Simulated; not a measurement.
# Ru2O4, PBE: a self-consistent calculation at fixed positions

Program: an electronic-structure code (development build), plane waves with its own PAW datasets. The cell is a known structure type with other elements put in, at an estimated volume. It was generated, and needn't be a real material.

## Input

Lengths are in Å, energies in eV and positions fractional. Keys for the starting density, mixing and convergence are left out.

```yaml
crystal:
  lattice:
    - [4.42443706, 0.0, 0.0]
    - [0.0, 4.42443706, 0.0]
    - [0.0, 0.0, 3.09415011]
  atoms:
    - { symbol: Ru, position: [0.0, 0.0, 0.0] }
    - { symbol: Ru, position: [0.5, 0.5, 0.5] }
    - { symbol: O, position: [0.3077, 0.3077, 0.0] }
    - { symbol: O, position: [0.1923, 0.8077, 0.5] }
    - { symbol: O, position: [0.6923, 0.6923, 0.0] }
    - { symbol: O, position: [0.8077, 0.1923, 0.5] }
kpoints:
  mp_grid: { grid: [4, 4, 6], shift: [0.0, 0.0, 0.0] }
magnetization:
  spin_polarized: false
scf:
  occupations: { method: gaussian, width: 0.0154 }
  lower_state_search: "off"
hamiltonian:
  pseudopotentials: { kind: paw }
  xc: pbe
basis:
  ecutwfc: 420
```

## Result

- Free energy: -14023.2331 eV per cell, -2337.2055 eV per atom (its zero depends on the PAW datasets)
- Energy extrapolated to zero smearing: -14023.2326 eV per cell
- Valence electrons: 56
- k-points at the start of the run: 24
- Spin: not polarised

Electrons near each atom are the smooth valence density's integral over a sphere (radii in Å: Ru 1.40, O 0.95). The spheres may overlap, only waves up to 11 Å⁻¹ are summed, and the values aren't ionic charges.

| Atom | Electrons |
|---|---|
| Ru 1 | 16.05 |
| Ru 2 | 16.05 |
| O 3 | 5.78 |
| O 4 | 5.78 |
| O 5 | 5.78 |
| O 6 | 5.78 |

Long-wave Fourier components of the smooth valence density, as its integral over the cell times exp(-iG·r), in electrons:

| h k l | d, Å | Re | Im |
|---|---|---|---|
| 1 1 0 | 3.128 | 21.9 | 0.00 |
| 1 -1 0 | 3.128 | 21.9 | 0.00 |
| 0 1 1 | 2.536 | 10.5 | 0.00 |
| 0 1 -1 | 2.536 | 10.5 | 0.00 |
| 1 0 1 | 2.536 | 10.5 | 0.00 |
| 1 0 -1 | 2.536 | 10.5 | 0.00 |
| 0 2 0 | 2.212 | 3.39 | 0.00 |
| 2 0 0 | 2.212 | 3.39 | 0.00 |
| 1 1 1 | 2.200 | -11.7 | 0.00 |
| 1 1 -1 | 2.200 | -11.7 | 0.00 |
| 1 -1 1 | 2.200 | 11.7 | 0.00 |
| 1 -1 -1 | 2.200 | 11.7 | 0.00 |
| 1 2 0 | 1.979 | 7.43 | 0.00 |
| 1 -2 0 | 1.979 | -7.43 | 0.00 |

This state isn't known to be the ground state.
